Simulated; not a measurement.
# F6NaMnCs2, PBE: a self-consistent calculation at fixed positions

Program: an electronic-structure code (development build), plane waves with its own PAW datasets. The cell matches entry 1535062 of the Crystallography Open Database, at 0.994 times its volume per atom.

## Input

Lengths are in Å, energies in eV and positions fractional. Keys for the starting density, mixing and convergence are left out.

```yaml
crystal:
  lattice:
    - [0.0, 4.372157, 4.372157]
    - [4.372157, 0.0, 4.372157]
    - [4.372157, 4.372157, 0.0]
  atoms:
    - { symbol: F, position: [0.785, 0.215, 0.215] }
    - { symbol: F, position: [0.215, 0.785, 0.215] }
    - { symbol: F, position: [0.215, 0.785, 0.785] }
    - { symbol: F, position: [0.785, 0.215, 0.785] }
    - { symbol: F, position: [0.215, 0.215, 0.785] }
    - { symbol: F, position: [0.785, 0.785, 0.215] }
    - { symbol: Na, position: [0.5, 0.5, 0.5] }
    - { symbol: Mn, position: [0.0, 0.0, 0.0] }
    - { symbol: Cs, position: [0.25, 0.25, 0.25] }
    - { symbol: Cs, position: [0.75, 0.75, 0.75] }
kpoints:
  mp_grid: { grid: [4, 4, 4], shift: [0.0, 0.0, 0.0] }
magnetization:
  spin_polarized: false
scf:
  occupations: { method: cold, width: 0.1513 }
  lower_state_search: "off"
hamiltonian:
  pseudopotentials: { kind: paw }
  xc: pbe
basis:
  ecutwfc: 420
```

## Result

- Free energy: -21585.4073 eV per cell, -2158.5407 eV per atom (its zero depends on the PAW datasets)
- Energy extrapolated to zero smearing: -21585.3728 eV per cell
- Valence electrons: 84
- k-points at the start of the run: 8
- Spin: not polarised

Electrons near each atom are the smooth valence density's integral over a sphere (radii in Å: F 0.96, Na 1.40, Mn 1.40, Cs 1.40). The spheres may overlap, only waves up to 11 Å⁻¹ are summed, and the values aren't ionic charges.

| Atom | Electrons |
|---|---|
| F 1 | 6.72 |
| F 2 | 6.72 |
| F 3 | 6.72 |
| F 4 | 6.72 |
| F 5 | 6.72 |
| F 6 | 6.72 |
| Na 7 | 8.19 |
| Mn 8 | 15.83 |
| Cs 9 | 6.72 |
| Cs 10 | 6.72 |

Long-wave Fourier components of the smooth valence density, as its integral over the cell times exp(-iG·r), in electrons:

| h k l | d, Å | Re | Im |
|---|---|---|---|
| 0 0 1 | 5.048 | 13.5 | 0.00 |
| 0 1 0 | 5.048 | 13.5 | 0.00 |
| 1 0 0 | 5.048 | 13.5 | 0.00 |
| 1 1 1 | 5.048 | 13.5 | 0.00 |
| 0 1 1 | 4.372 | 23.1 | 0.00 |
| 1 0 1 | 4.372 | 23.1 | 0.00 |
| 1 1 0 | 4.372 | 23.1 | 0.00 |
| 0 1 -1 | 3.092 | 14.4 | 0.00 |
| 1 0 -1 | 3.092 | 14.4 | 0.00 |
| 1 1 2 | 3.092 | 14.4 | 0.00 |
| 1 2 1 | 3.092 | 14.4 | 0.00 |
| 1 -1 0 | 3.092 | 14.4 | 0.00 |
| 2 1 1 | 3.092 | 14.4 | 0.00 |
| 0 1 2 | 2.636 | 1.34 | 0.00 |

This state isn't known to be the ground state.
